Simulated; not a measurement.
# Ti2O4, a composed functional: a self-consistent calculation at fixed positions

Program: an electronic-structure code (development build), plane waves with its own PAW datasets. The cell is strained, with displaced atoms. It was generated, and needn't be a real material.

## Input

Lengths are in Å, energies in eV and positions fractional. Keys for the starting density, mixing and convergence are left out.

```yaml
crystal:
  lattice:
    - [-1.85879546, 1.82163229, 4.66021715]
    - [1.8756446, -1.88870394, 4.69357368]
    - [1.85713483, 1.88704331, -4.68687654]
  atoms:
    - { symbol: Ti, position: [0.97829727, 0.0007906, 0.00068314], spin: 1.0 }
    - { symbol: Ti, position: [0.75597597, 0.23158794, 0.50151845], spin: 1.0 }
    - { symbol: O, position: [0.17036526, 0.1687136, 0.98978636] }
    - { symbol: O, position: [0.93683917, 0.44129837, 0.51753911] }
    - { symbol: O, position: [0.56987613, 0.06755214, 0.49419168] }
    - { symbol: O, position: [0.82022084, 0.81874257, 0.00075888] }
kpoints:
  mp_grid: { grid: [3, 3, 4], shift: [0, 0, 0] }
magnetization:
  spin_polarized: true
scf:
  occupations: { method: fermi_dirac, width: 0.1483 }
hamiltonian:
  pseudopotentials: { kind: paw }
  xc:
    exchange: pbe
    correlation: pbe
    exx: { coeff: 0.14, omega: 0.236 }
basis:
  ecutwfc: 420
```

## Result

The hybrid ran on the mesh above. Its free energy and density were then corrected to a 5×5×7 mesh, by adding the change that a PBE run showed between the two meshes.

- Free energy: -7271.0199 eV per cell, -1211.8367 eV per atom (its zero depends on the PAW datasets)
- Valence electrons: 48
- k-points at the start of the run: 19
- Spin: collinear, with every site's spin moment under 0.01 μB

Electrons near each atom are the smooth valence density's integral over a sphere (radii in Å: Ti 1.40, O 0.95). The spheres may overlap, only waves up to 11 Å⁻¹ are summed, and the values aren't ionic charges.

| Atom | Electrons |
|---|---|
| Ti 1 | 13.46 |
| Ti 2 | 13.35 |
| O 3 | 5.95 |
| O 4 | 5.94 |
| O 5 | 6.03 |
| O 6 | 6.05 |

Long-wave Fourier components of the smooth valence density, as its integral over the cell times exp(-iG·r), in electrons:

| h k l | d, Å | Re | Im |
|---|---|---|---|
| 1 1 -1 | 4.676 | 0.13 | 0.08 |
| 0 1 0 | 3.471 | 13.2 | -11.6 |
| 0 1 -1 | 3.464 | 11.1 | 12.3 |
| 1 0 -1 | 3.463 | 11.8 | -11.5 |
| 1 0 0 | 3.430 | 12.6 | 13.0 |
| 1 -1 0 | 2.632 | 0.02 | 1.78 |
| 0 0 1 | 2.630 | 0.02 | 0.57 |
| 1 2 -2 | 2.403 | -0.40 | 2.22 |
| 1 2 -1 | 2.397 | -3.16 | -1.40 |
| 2 1 -2 | 2.389 | -2.14 | -0.35 |
| 2 1 -1 | 2.370 | -1.30 | 2.58 |
| 2 2 -2 | 2.338 | 7.73 | 2.39 |
| 0 2 -1 | 2.306 | 1.96 | 1.21 |
| 1 1 -2 | 2.300 | 2.34 | 1.21 |

This state isn't known to be the ground state.
